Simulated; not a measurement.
# I3Gd, PBE: a self-consistent calculation at fixed positions

Program: an electronic-structure code (development build), plane waves with its own PAW datasets. The cell is a known structure type with other elements put in, then strained and with its atoms displaced. It was generated, and needn't be a real material.

## Input

Lengths are in Å, energies in eV and positions fractional. Keys for the starting density, mixing and convergence are left out.

```yaml
crystal:
  lattice:
    - [5.324058, 0.068752, 0.107423]
    - [0.068752, 5.109183, -0.081782]
    - [0.107423, -0.081782, 5.103291]
  atoms:
    - { symbol: I, position: [0.991395, 0.500265, 0.500782] }
    - { symbol: I, position: [0.507364, 0.004147, 0.494205] }
    - { symbol: I, position: [0.503556, 0.496546, 0.991255] }
    - { symbol: Gd, position: [0.01385, 0.990677, 0.989367] }
kpoints:
  mp_grid: { grid: [4, 4, 4], shift: [0.5, 0.5, 0.0] }
magnetization:
  spin_polarized: false
scf:
  occupations: { method: fermi_dirac }
  lower_state_search: "off"
hamiltonian:
  pseudopotentials: { kind: paw }
  xc: pbe
basis:
  ecutwfc: 420
```

## Result

- Free energy: -31866.8984 eV per cell, -7966.7246 eV per atom (its zero depends on the PAW datasets)
- Energy extrapolated to zero smearing: -31866.4001 eV per cell
- Valence electrons: 69
- k-points at the start of the run: 32
- Spin: not polarised

Electrons near each atom are the smooth valence density's integral over a sphere (radii in Å: I 1.40, Gd 1.40). The spheres may overlap, only waves up to 11 Å⁻¹ are summed, and the values aren't ionic charges.

| Atom | Electrons |
|---|---|
| I 1 | 15.10 |
| I 2 | 15.07 |
| I 3 | 15.07 |
| Gd 4 | 15.64 |

Long-wave Fourier components of the smooth valence density, as the integral over the cell of the density times exp(-iG·r), in electrons:

| h k l | d, Å | Re | Im |
|---|---|---|---|
| 1 0 0 | 5.319 | 0.21 | 0.45 |
| 0 1 0 | 5.106 | 0.21 | 0.21 |
| 0 0 1 | 5.098 | 0.19 | 1.28 |
| 1 0 1 | 3.760 | 0.35 | -1.33 |
| 1 1 0 | 3.735 | 0.37 | -0.11 |
| 0 1 -1 | 3.668 | 0.41 | 1.06 |
| 1 -1 0 | 3.634 | 0.20 | -2.68 |
| 1 0 -1 | 3.606 | 0.18 | -2.60 |
| 0 1 1 | 3.550 | 0.27 | 0.42 |
| 1 -1 1 | 3.035 | 41.2 | -0.05 |
| 1 1 1 | 3.021 | 41.1 | 1.08 |
| 1 1 -1 | 3.005 | 40.8 | -2.09 |
| 1 -1 -1 | 2.889 | 39.3 | -3.09 |
| 2 0 0 | 2.660 | 36.3 | -1.92 |

This state isn't known to be the ground state. Spin polarisation was switched off, and a magnetic state may lie much lower.
